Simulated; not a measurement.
# NiBi, r2SCAN: a self-consistent calculation at fixed positions

Program: an electronic-structure code (development build), plane waves with its own PAW datasets. The cell is a known structure type with other elements put in, at an estimated volume. It was generated, and needn't be a real material.

## Input

Lengths are in Å, energies in eV and positions fractional. Keys for the starting density, mixing and convergence are left out.

```yaml
crystal:
  lattice:
    - [5.195962, 0.0, 0.0]
    - [0.0, 2.699718, 0.0]
    - [0.0, 0.0, 2.835675]
  atoms:
    - { symbol: Ni, position: [0.0, 0.0, 0.0] }
    - { symbol: Bi, position: [0.5, 0.0, 0.25] }
kpoints:
  mp_grid: { grid: [4, 7, 6], shift: [0.0, 0.0, 0.0] }
magnetization:
  spin_polarized: false
scf:
  occupations: { method: fermi_dirac }
  lower_state_search: "off"
hamiltonian:
  pseudopotentials: { kind: paw }
  xc: r2scan
basis:
  ecutwfc: 500
```

## Result

- Free energy: -18253.9199 eV per cell, -9126.9599 eV per atom (its zero depends on the PAW datasets)
- Energy extrapolated to zero smearing: -18253.8914 eV per cell
- Valence electrons: 33
- k-points at the start of the run: 48
- Spin: not polarised

Electrons near each atom are the smooth valence density's integral over a sphere (radii in Å: Ni 1.38, Bi 1.40). The spheres may overlap, only waves up to 11 Å⁻¹ are summed, and the values aren't ionic charges.

| Atom | Electrons |
|---|---|
| Ni 1 | 17.32 |
| Bi 2 | 13.19 |

Long-wave Fourier components of the smooth valence density, as its integral over the cell times exp(-iG·r), in electrons:

| h k l | d, Å | Re | Im |
|---|---|---|---|
| 1 0 0 | 5.196 | 4.53 | 0.00 |
| 0 0 1 | 2.836 | 13.2 | -7.46 |
| 0 1 0 | 2.700 | 19.9 | 0.00 |
| 2 0 0 | 2.598 | 19.3 | 0.00 |
| 1 0 1 | 2.489 | 12.3 | 6.25 |
| 1 0 -1 | 2.489 | 12.3 | -6.25 |
| 1 1 0 | 2.396 | 6.08 | 0.00 |
| 1 -1 0 | 2.396 | 6.08 | 0.00 |
| 0 1 1 | 1.955 | 10.4 | -4.16 |
| 0 1 -1 | 1.955 | 10.4 | 4.16 |
| 2 0 1 | 1.916 | 10.1 | -4.01 |
| 2 0 -1 | 1.916 | 10.1 | 4.01 |
| 2 1 0 | 1.872 | 13.8 | 0.00 |
| 2 -1 0 | 1.872 | 13.8 | 0.00 |

This state isn't known to be the ground state.
